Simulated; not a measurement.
# Si8Ag7PdZr4, PBE: a self-consistent calculation at fixed positions

Program: an electronic-structure code (development build), plane waves with its own PAW datasets. The cell is a crystal's, with a point defect. It was generated, and needn't be a real material.

## Input

Lengths are in Å, energies in eV and positions fractional. Keys for the starting density, mixing and convergence are left out.

```yaml
crystal:
  lattice:
    - [2.007603, 2.035302, 4.991955]
    - [6.34829, -2.104765, -5.098955]
    - [2.10088, 6.170521, -5.057945]
  atoms:
    - { symbol: Si, position: [0.232979, 0.143122, 0.295051] }
    - { symbol: Si, position: [0.727073, 0.647425, 0.314738] }
    - { symbol: Si, position: [0.982086, 0.399986, 0.809712] }
    - { symbol: Si, position: [0.492068, 0.905436, 0.803741] }
    - { symbol: Si, position: [0.510456, 0.094508, 0.198751] }
    - { symbol: Si, position: [0.009453, 0.599549, 0.202869] }
    - { symbol: Si, position: [0.266016, 0.35313, 0.690657] }
    - { symbol: Si, position: [0.758082, 0.853464, 0.684117] }
    - { symbol: Ag, position: [0.184352, 0.062875, 0.623064] }
    - { symbol: Ag, position: [0.682141, 0.566923, 0.625863] }
    - { symbol: Ag, position: [0.945324, 0.325112, 0.122309] }
    - { symbol: Ag, position: [0.433154, 0.817345, 0.125357] }
    - { symbol: Ag, position: [0.564235, 0.194566, 0.874137] }
    - { symbol: Ag, position: [0.068371, 0.690898, 0.867911] }
    - { symbol: Ag, position: [0.310325, 0.438161, 0.385539] }
    - { symbol: Pd, position: [0.817955, 0.944747, 0.381147] }
    - { symbol: Zr, position: [0.012652, 0.999586, 0.004268] }
    - { symbol: Zr, position: [0.497266, 0.509892, 0.984174] }
    - { symbol: Zr, position: [0.750972, 0.249336, 0.499961] }
    - { symbol: Zr, position: [0.240437, 0.742081, 0.499109] }
kpoints:
  mp_grid: { grid: [4, 3, 3], shift: [0.5, 0.0, 0.5] }
magnetization:
  spin_polarized: false
scf:
  occupations: { method: fermi_dirac }
  lower_state_search: "off"
hamiltonian:
  pseudopotentials: { kind: paw }
  xc: pbe
basis:
  ecutwfc: 420
```

## Result

- Free energy: -81931.9650 eV per cell, -4096.5982 eV per atom (its zero depends on the PAW datasets)
- Energy extrapolated to zero smearing: -81931.8523 eV per cell
- Valence electrons: 231
- k-points at the start of the run: 18
- Spin: not polarised

Electrons near each atom are the smooth valence density's integral over a sphere (radii in Å: Si 1.40, Ag 1.40, Pd 1.40, Zr 1.40). The spheres may overlap, only waves up to 11 Å⁻¹ are summed, and the values aren't ionic charges.

| Atom | Electrons |
|---|---|
| Si 1 | 3.71 |
| Si 2 | 3.68 |
| Si 3 | 3.70 |
| Si 4 | 3.67 |
| Si 5 | 3.74 |
| Si 6 | 3.65 |
| Si 7 | 3.75 |
| Si 8 | 3.77 |
| Ag 9 | 18.36 |
| Ag 10 | 18.44 |
| Ag 11 | 18.35 |
| Ag 12 | 18.36 |
| Ag 13 | 18.38 |
| Ag 14 | 18.35 |
| Ag 15 | 18.41 |
| Pd 16 | 17.54 |
| Zr 17 | 9.81 |
| Zr 18 | 9.81 |
| Zr 19 | 9.81 |
| Zr 20 | 9.82 |

Long-wave Fourier components of the smooth valence density, as its integral over the cell times exp(-iG·r), in electrons:

| h k l | d, Å | Re | Im |
|---|---|---|---|
| 0 0 1 | 7.632 | -1.62 | 3.20 |
| 0 1 0 | 7.403 | -1.85 | 0.35 |
| 0 1 1 | 6.544 | -0.29 | -1.07 |
| 1 0 0 | 5.378 | 0.78 | -3.54 |
| 1 -1 0 | 5.187 | -0.97 | -0.50 |
| 1 -1 -1 | 5.021 | -88.5 | -4.74 |
| 0 1 -1 | 4.589 | 0.95 | 1.44 |
| 1 0 -1 | 4.511 | 0.76 | 0.99 |
| 1 0 1 | 4.290 | -1.72 | -2.06 |
| 0 1 2 | 3.991 | 0.75 | -4.26 |
| 0 2 1 | 3.892 | 17.9 | 1.37 |
| 1 -2 -1 | 3.872 | 1.89 | -0.56 |
| 1 1 0 | 3.822 | 19.6 | -1.22 |
| 0 0 2 | 3.816 | 20.5 | 0.03 |

This state isn't known to be the ground state.
